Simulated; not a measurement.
# NaNbO3, PBE0: a self-consistent calculation at fixed positions

Program: an electronic-structure code (development build), plane waves with its own PAW datasets. The cell matches entry 1542168 of the Crystallography Open Database, at 0.981 times its volume per atom.

## Input

Lengths are in Å, energies in eV and positions fractional. Keys for the starting density, mixing and convergence are left out.

```yaml
crystal:
  lattice:
    - [3.915118, 0.0, 0.0]
    - [0.0, 3.915118, 0.0]
    - [0.0, 0.0, 3.915118]
  atoms:
    - { symbol: Na, position: [0.0, 0.0, 0.0] }
    - { symbol: Nb, position: [0.5, 0.5, 0.5], spin: 1.0 }
    - { symbol: O, position: [0.5, 0.5, 0.0] }
    - { symbol: O, position: [0.0, 0.5, 0.5] }
    - { symbol: O, position: [0.5, 0.0, 0.5] }
kpoints:
  mp_grid: { grid: [3, 3, 3], shift: [0, 0, 0] }
magnetization:
  spin_polarized: true
scf:
  occupations: { method: fermi_dirac }
hamiltonian:
  pseudopotentials: { kind: paw }
  xc: pbe0
basis:
  ecutwfc: 420
```

## Result

The hybrid ran on the mesh above. Its free energy and density were then corrected to a 5×5×5 mesh, by adding the change that a PBE run showed between the two meshes.

- Free energy: -7747.7178 eV per cell, -1549.5436 eV per atom (its zero depends on the PAW datasets)
- Valence electrons: 40
- k-points at the start of the run: 4
- Spin: collinear, with every site's spin moment under 0.01 μB

Electrons near each atom are the smooth valence density's integral over a sphere (radii in Å: Na 1.40, Nb 1.40, O 0.95). The spheres may overlap, only waves up to 11 Å⁻¹ are summed, and the values aren't ionic charges.

| Atom | Electrons |
|---|---|
| Na 1 | 8.21 |
| Nb 2 | 12.15 |
| O 3 | 5.83 |
| O 4 | 5.83 |
| O 5 | 5.83 |

Long-wave Fourier components of the smooth valence density, as its integral over the cell times exp(-iG·r), in electrons:

| h k l | d, Å | Re | Im |
|---|---|---|---|
| 0 0 1 | 3.915 | -6.16 | 0.00 |
| 0 1 0 | 3.915 | -6.16 | 0.00 |
| 1 0 0 | 3.915 | -6.16 | 0.00 |
| 0 1 1 | 2.768 | 8.09 | 0.00 |
| 0 1 -1 | 2.768 | 8.09 | 0.00 |
| 1 0 1 | 2.768 | 8.09 | 0.00 |
| 1 0 -1 | 2.768 | 8.09 | 0.00 |
| 1 1 0 | 2.768 | 8.09 | 0.00 |
| 1 -1 0 | 2.768 | 8.09 | 0.00 |
| 1 1 1 | 2.260 | 11.9 | 0.00 |
| 1 1 -1 | 2.260 | 11.9 | 0.00 |
| 1 -1 1 | 2.260 | 11.9 | 0.00 |
| 1 -1 -1 | 2.260 | 11.9 | 0.00 |
| 0 0 2 | 1.958 | 17.8 | 0.00 |

This state isn't known to be the ground state.
